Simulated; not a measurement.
# Tb4Be2S10, PBE: a self-consistent calculation at fixed positions

Program: an electronic-structure code (development build), plane waves with its own PAW datasets. The cell is a known structure type with other elements put in, then strained and with its atoms displaced. It was generated, and needn't be a real material.

## Input

Lengths are in Å, energies in eV and positions fractional. Keys for the starting density, mixing and convergence are left out.

```yaml
crystal:
  lattice:
    - [7.192398, 0.074201, 0.127504]
    - [0.108133, 10.712816, -0.23308]
    - [0.062878, -0.078873, 3.620206]
  atoms:
    - { symbol: Tb, position: [0.432929, 0.174403, 0.487855] }
    - { symbol: Tb, position: [0.537409, 0.821403, 0.49496] }
    - { symbol: Tb, position: [0.962615, 0.327357, 0.527902] }
    - { symbol: Tb, position: [0.033967, 0.669264, 0.484121] }
    - { symbol: Be, position: [0.006921, 0.985608, 0.013591] }
    - { symbol: Be, position: [0.490931, 0.497841, 0.011251] }
    - { symbol: S, position: [0.823617, 0.096693, 0.476078] }
    - { symbol: S, position: [0.160009, 0.903978, 0.501608] }
    - { symbol: S, position: [0.316548, 0.40178, 0.440733] }
    - { symbol: S, position: [0.646847, 0.595835, 0.524588] }
    - { symbol: S, position: [0.175246, 0.201074, 0.989206] }
    - { symbol: S, position: [0.827852, 0.803049, 0.018727] }
    - { symbol: S, position: [0.677961, 0.311253, 0.00957] }
    - { symbol: S, position: [0.330966, 0.697822, 0.982778] }
    - { symbol: S, position: [0.476367, 0.000949, 0.022438] }
    - { symbol: S, position: [0.995742, 0.503029, 0.008842] }
kpoints:
  mp_grid: { grid: [3, 2, 5], shift: [0.5, 0.0, 0.0] }
magnetization:
  spin_polarized: false
scf:
  occupations: { method: cold, width: 0.1848 }
  lower_state_search: "off"
hamiltonian:
  pseudopotentials: { kind: paw }
  xc: pbe
basis:
  ecutwfc: 420
```

## Result

- Free energy: -48976.4725 eV per cell, -3061.0295 eV per atom (its zero depends on the PAW datasets)
- Energy extrapolated to zero smearing: -48976.3358 eV per cell
- Valence electrons: 140
- k-points at the start of the run: 16
- Spin: not polarised

Electrons near each atom are the smooth valence density's integral over a sphere (radii in Å: Tb 1.40, Be 1.31, S 1.32). The spheres may overlap, only waves up to 11 Å⁻¹ are summed, and the values aren't ionic charges.

| Atom | Electrons |
|---|---|
| Tb 1 | 17.12 |
| Tb 2 | 17.07 |
| Tb 3 | 17.09 |
| Tb 4 | 17.07 |
| Be 5 | 1.68 |
| Be 6 | 1.69 |
| S 7 | 5.21 |
| S 8 | 5.32 |
| S 9 | 5.34 |
| S 10 | 5.31 |
| S 11 | 5.45 |
| S 12 | 5.40 |
| S 13 | 5.32 |
| S 14 | 5.37 |
| S 15 | 5.43 |
| S 16 | 5.49 |

Long-wave Fourier components of the smooth valence density, as its integral over the cell times exp(-iG·r), in electrons:

| h k l | d, Å | Re | Im |
|---|---|---|---|
| 0 1 0 | 10.703 | -1.48 | 0.21 |
| 1 0 0 | 7.188 | 1.01 | -3.65 |
| 1 1 0 | 6.028 | -27.9 | -3.27 |
| 1 -1 0 | 5.909 | -21.7 | -0.51 |
| 0 2 0 | 5.352 | -32.5 | -0.21 |
| 1 2 0 | 4.338 | -7.77 | 1.38 |
| 1 -2 0 | 4.249 | 9.53 | 0.24 |
| 0 0 1 | 3.616 | -43.8 | -2.46 |
| 2 0 0 | 3.594 | 37.9 | 4.78 |
| 0 3 0 | 3.568 | 0.81 | -0.14 |
| 0 1 -1 | 3.472 | -1.18 | 1.16 |
| 2 1 0 | 3.429 | 17.4 | 7.22 |
| 2 -1 0 | 3.385 | -22.0 | -1.48 |
| 0 1 1 | 3.381 | 1.64 | -1.37 |

This state isn't known to be the ground state.
